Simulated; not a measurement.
# Nb6Rh2, PBE: a self-consistent calculation at fixed positions

Program: an electronic-structure code (development build), plane waves with its own PAW datasets. The cell is a known structure type with other elements put in, at an estimated volume. It was generated, and needn't be a real material.

## Input

Lengths are in Å, energies in eV and positions fractional. Keys for the starting density, mixing and convergence are left out.

```yaml
crystal:
  lattice:
    - [5.155812, 0.0, 0.0]
    - [0.0, 5.155812, 0.0]
    - [0.0, 0.0, 5.155812]
  atoms:
    - { symbol: Nb, position: [0.25, 0.0, 0.5] }
    - { symbol: Nb, position: [0.5, 0.75, 0.0] }
    - { symbol: Nb, position: [0.75, 0.0, 0.5] }
    - { symbol: Nb, position: [0.5, 0.25, 0.0] }
    - { symbol: Nb, position: [0.0, 0.5, 0.75] }
    - { symbol: Nb, position: [0.0, 0.5, 0.25] }
    - { symbol: Rh, position: [0.0, 0.0, 0.0] }
    - { symbol: Rh, position: [0.5, 0.5, 0.5] }
kpoints:
  mp_grid: { grid: [4, 4, 4], shift: [0.5, 0.5, 0.5] }
magnetization:
  spin_polarized: false
scf:
  occupations: { method: gaussian, width: 0.1279 }
  lower_state_search: "off"
hamiltonian:
  pseudopotentials: { kind: paw }
  xc: pbe
basis:
  ecutwfc: 420
```

## Result

- Free energy: -40121.6107 eV per cell, -5015.2013 eV per atom (its zero depends on the PAW datasets)
- Energy extrapolated to zero smearing: -40121.5797 eV per cell
- Valence electrons: 112
- k-points at the start of the run: 4
- Spin: not polarised

Electrons near each atom are the smooth valence density's integral over a sphere (radii in Å: Nb 1.40, Rh 1.40). The spheres may overlap, only waves up to 11 Å⁻¹ are summed, and the values aren't ionic charges.

| Atom | Electrons |
|---|---|
| Nb 1 | 11.49 |
| Nb 2 | 11.49 |
| Nb 3 | 11.49 |
| Nb 4 | 11.49 |
| Nb 5 | 11.49 |
| Nb 6 | 11.49 |
| Rh 7 | 16.39 |
| Rh 8 | 16.39 |

Long-wave Fourier components of the smooth valence density, as its integral over the cell times exp(-iG·r), in electrons:

| h k l | d, Å | Re | Im |
|---|---|---|---|
| 0 1 1 | 3.646 | 8.18 | 0.00 |
| 0 1 -1 | 3.646 | 8.18 | 0.00 |
| 1 0 1 | 3.646 | 8.18 | 0.00 |
| 1 0 -1 | 3.646 | 8.18 | 0.00 |
| 1 1 0 | 3.646 | 8.18 | 0.00 |
| 1 -1 0 | 3.646 | 8.18 | 0.00 |
| 0 0 2 | 2.578 | 30.0 | 0.00 |
| 0 2 0 | 2.578 | 30.0 | 0.00 |
| 2 0 0 | 2.578 | 30.0 | 0.00 |
| 0 1 2 | 2.306 | 18.9 | 0.00 |
| 0 1 -2 | 2.306 | 18.9 | 0.00 |
| 0 2 1 | 2.306 | -18.9 | 0.00 |
| 0 2 -1 | 2.306 | -18.9 | 0.00 |
| 1 0 2 | 2.306 | -18.9 | 0.00 |

This state isn't known to be the ground state.
